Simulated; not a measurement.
# O5Ga4Li5, a composed functional: a self-consistent calculation at fixed positions

Program: an electronic-structure code (development build), plane waves with its own PAW datasets. The system is an isolated atom, molecule or cluster in a periodic box.

## Input

Lengths are in Å, energies in eV and positions fractional. Keys for the starting density, mixing and convergence are left out.

```yaml
crystal:
  lattice:
    - [13.605024, 0.0, 0.0]
    - [0.0, 14.507063, 0.0]
    - [0.0, 0.0, 12.618744]
  atoms:
    - { symbol: O, position: [0.578500037, 0.490888308, 0.379722725] }
    - { symbol: O, position: [0.468477603, 0.447366375, 0.589737352] }
    - { symbol: Ga, position: [0.588836144, 0.364390059, 0.386136857] }
    - { symbol: Ga, position: [0.470801854, 0.330734161, 0.578679785] }
    - { symbol: O, position: [0.491466546, 0.305789281, 0.436347797] }
    - { symbol: Li, position: [0.448432161, 0.502725439, 0.444318466] }
    - { symbol: Li, position: [0.326063683, 0.481762828, 0.648451189] }
    - { symbol: Ga, position: [0.548604997, 0.694210719, 0.411904943] }
    - { symbol: Ga, position: [0.425232978, 0.655335886, 0.609264889] }
    - { symbol: O, position: [0.450749376, 0.625994888, 0.482929487] }
    - { symbol: Li, position: [0.366414755, 0.344364677, 0.351548811] }
    - { symbol: O, position: [0.347807368, 0.468974763, 0.370087779] }
    - { symbol: Li, position: [0.330770653, 0.663797974, 0.401787926] }
    - { symbol: Li, position: [0.673936317, 0.537704251, 0.482897757] }
kpoints:
  mp_grid: { grid: [1, 1, 1], shift: [0.0, 0.0, 0.0] }
magnetization:
  spin_polarized: false
scf:
  occupations: { method: fermi_dirac }
  lower_state_search: "off"
hamiltonian:
  pseudopotentials: { kind: paw }
  xc: { exchange: r2scan, correlation: pbe }
basis:
  ecutwfc: 500
```

## Result

- Free energy: -19021.4194 eV per cell, -1358.6728 eV per atom (its zero depends on the PAW datasets)
- Energy extrapolated to zero smearing: -19021.2740 eV per cell
- Valence electrons: 97
- k-points at the start of the run: 1
- Spin: not polarised

Electrons near each atom are the smooth valence density's integral over a sphere (radii in Å: O 0.95, Ga 1.40, Li 1.40). The spheres may overlap, only waves up to 11 Å⁻¹ are summed, and the values aren't ionic charges.

| Atom | Electrons |
|---|---|
| O 1 | 5.64 |
| O 2 | 5.73 |
| Ga 3 | 12.87 |
| Ga 4 | 12.88 |
| O 5 | 5.82 |
| Li 6 | 4.40 |
| Li 7 | 2.34 |
| Ga 8 | 11.93 |
| Ga 9 | 12.51 |
| O 10 | 5.88 |
| Li 11 | 3.02 |
| O 12 | 5.55 |
| Li 13 | 2.44 |
| Li 14 | 2.56 |

Long-wave Fourier components of the smooth valence density, as its integral over the cell times exp(-iG·r), in electrons:

| h k l | d, Å | Re | Im |
|---|---|---|---|
| 0 1 0 | 14.507 | -61.5 | -2.95 |
| 1 0 0 | 13.605 | -82.0 | -8.25 |
| 0 0 1 | 12.619 | -77.1 | -12.3 |
| 1 1 0 | 9.924 | 53.8 | 9.63 |
| 1 -1 0 | 9.924 | 47.0 | 3.55 |
| 0 1 1 | 9.521 | 45.0 | 10.2 |
| 0 1 -1 | 9.521 | 51.6 | -6.82 |
| 1 0 1 | 9.252 | 74.5 | 14.0 |
| 1 0 -1 | 9.252 | 57.4 | -2.77 |
| 1 1 1 | 7.801 | -45.6 | -10.9 |
| 1 1 -1 | 7.801 | -39.7 | -2.07 |
| 1 -1 1 | 7.801 | -44.1 | -8.82 |
| 1 -1 -1 | 7.801 | -31.1 | 4.33 |
| 0 2 0 | 7.253 | -4.56 | 7.27 |

This state isn't known to be the ground state.
